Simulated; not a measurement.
# Au2Nb2As2, PBE: a self-consistent calculation at fixed positions

Program: an electronic-structure code (development build), plane waves with its own PAW datasets. The cell is a known structure type with other elements put in, then strained and with its atoms displaced. It was generated, and needn't be a real material.

## Input

Lengths are in Å, energies in eV and positions fractional. Keys for the starting density, mixing and convergence are left out.

```yaml
crystal:
  lattice:
    - [3.840467, -0.000378, 0.052298]
    - [-0.000378, 3.925351, 0.030369]
    - [0.091093, 0.052896, 6.795394]
  atoms:
    - { symbol: Au, position: [0.001161, 0.502565, 0.353921] }
    - { symbol: Au, position: [0.497323, 0.997654, 0.652622] }
    - { symbol: Nb, position: [0.003151, 0.992707, 0.999226] }
    - { symbol: Nb, position: [0.482338, 0.502358, 0.008965] }
    - { symbol: As, position: [0.014782, 0.51051, 0.733943] }
    - { symbol: As, position: [0.479439, 0.985932, 0.273011] }
kpoints:
  mp_grid: { grid: [5, 5, 3], shift: [0.0, 0.5, 0.5] }
magnetization:
  spin_polarized: false
scf:
  occupations: { method: fermi_dirac, width: 0.0181 }
  lower_state_search: "off"
hamiltonian:
  pseudopotentials: { kind: paw }
  xc: pbe
basis:
  ecutwfc: 420
```

## Result

- Free energy: -45115.9074 eV per cell, -7519.3179 eV per atom (its zero depends on the PAW datasets)
- Energy extrapolated to zero smearing: -45115.9063 eV per cell
- Valence electrons: 94
- k-points at the start of the run: 38
- Spin: not polarised

Electrons near each atom are the smooth valence density's integral over a sphere (radii in Å: Au 1.40, Nb 1.40, As 1.40). The spheres may overlap, only waves up to 11 Å⁻¹ are summed, and the values aren't ionic charges.

| Atom | Electrons |
|---|---|
| Au 1 | 17.92 |
| Au 2 | 17.91 |
| Nb 3 | 11.67 |
| Nb 4 | 11.67 |
| As 5 | 14.40 |
| As 6 | 14.41 |

Long-wave Fourier components of the smooth valence density, as its integral over the cell times exp(-iG·r), in electrons:

| h k l | d, Å | Re | Im |
|---|---|---|---|
| 0 0 1 | 6.793 | -1.07 | -0.09 |
| 0 1 0 | 3.925 | -0.03 | 2.77 |
| 1 0 0 | 3.839 | 0.10 | -4.02 |
| 0 1 1 | 3.422 | 0.22 | -0.03 |
| 0 0 2 | 3.397 | -13.3 | 0.44 |
| 1 0 1 | 3.382 | -0.23 | 0.43 |
| 0 1 -1 | 3.376 | -0.28 | 0.16 |
| 1 0 -1 | 3.304 | 0.41 | -1.57 |
| 1 -1 0 | 2.745 | -28.3 | 0.12 |
| 1 1 0 | 2.744 | -27.9 | 0.12 |
| 0 1 2 | 2.588 | -0.68 | -15.3 |
| 1 0 2 | 2.579 | 0.64 | 16.8 |
| 1 1 1 | 2.571 | 22.2 | 0.19 |
| 1 -1 1 | 2.553 | 24.3 | -0.15 |

This state isn't known to be the ground state.
